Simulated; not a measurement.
# Tl2Se4In2, LDA: a self-consistent calculation at fixed positions

Program: an electronic-structure code (development build), plane waves with its own PAW datasets. The cell is a known structure type with other elements put in, then strained and with its atoms displaced. It was generated, and needn't be a real material.

## Input

Lengths are in Å, energies in eV and positions fractional. Keys for the starting density, mixing and convergence are left out.

```yaml
crystal:
  lattice:
    - [-3.996845, 3.985788, 3.392142]
    - [4.005164, -4.000679, 3.419527]
    - [3.969378, 3.973213, -3.409712]
  atoms:
    - { symbol: Tl, position: [0.229019, 0.234572, 0.030408] }
    - { symbol: Tl, position: [0.741807, 0.72864, 0.979888] }
    - { symbol: Se, position: [0.665608, 0.139121, 0.850666] }
    - { symbol: Se, position: [0.236157, 0.346342, 0.533569] }
    - { symbol: Se, position: [0.321259, 0.795075, 0.10779] }
    - { symbol: Se, position: [0.818425, 0.667674, 0.524633] }
    - { symbol: In, position: [0.755126, 0.253338, 0.510934] }
    - { symbol: In, position: [0.284296, 0.807508, 0.492785] }
kpoints:
  mp_grid: { grid: [4, 4, 3], shift: [0.5, 0.0, 0.5] }
magnetization:
  spin_polarized: false
scf:
  occupations: { method: fermi_dirac, width: 0.0639 }
  lower_state_search: "off"
hamiltonian:
  pseudopotentials: { kind: paw }
  xc: lda
basis:
  ecutwfc: 420
```

## Result

- Free energy: -54743.1569 eV per cell, -6842.8946 eV per atom (its zero depends on the PAW datasets)
- Energy extrapolated to zero smearing: -54743.1565 eV per cell
- Valence electrons: 116
- k-points at the start of the run: 24
- Spin: not polarised

Electrons near each atom are the smooth valence density's integral over a sphere (radii in Å: Tl 1.40, Se 1.40, In 1.40). The spheres may overlap, only waves up to 11 Å⁻¹ are summed, and the values aren't ionic charges.

| Atom | Electrons |
|---|---|
| Tl 1 | 11.19 |
| Tl 2 | 11.21 |
| Se 3 | 15.07 |
| Se 4 | 14.86 |
| Se 5 | 14.91 |
| Se 6 | 14.93 |
| In 7 | 11.42 |
| In 8 | 11.53 |

Long-wave Fourier components of the smooth valence density, as the integral over the cell of the density times exp(-iG·r), in electrons:

| h k l | d, Å | Re | Im |
|---|---|---|---|
| 1 -1 0 | 5.653 | -9.01 | 0.26 |
| 0 0 1 | 5.614 | -9.08 | 7.24 |
| 0 1 -1 | 5.186 | 3.52 | 2.58 |
| 0 1 0 | 5.186 | 1.11 | 2.63 |
| 1 0 -1 | 5.173 | 7.86 | -0.70 |
| 1 0 0 | 5.164 | -7.08 | -1.48 |
| 1 -1 -1 | 3.987 | 2.15 | 5.73 |
| 1 -1 1 | 3.979 | 1.29 | 5.96 |
| 1 1 -1 | 3.406 | 15.8 | 3.08 |
| 1 -2 0 | 3.171 | -36.8 | 4.88 |
| 1 -2 1 | 3.169 | 33.8 | -6.60 |
| 2 -1 -1 | 3.160 | -24.3 | 4.56 |
| 2 -1 0 | 3.156 | 31.1 | -7.14 |
| 0 1 -2 | 3.152 | -22.2 | -2.32 |

This state isn't known to be the ground state.
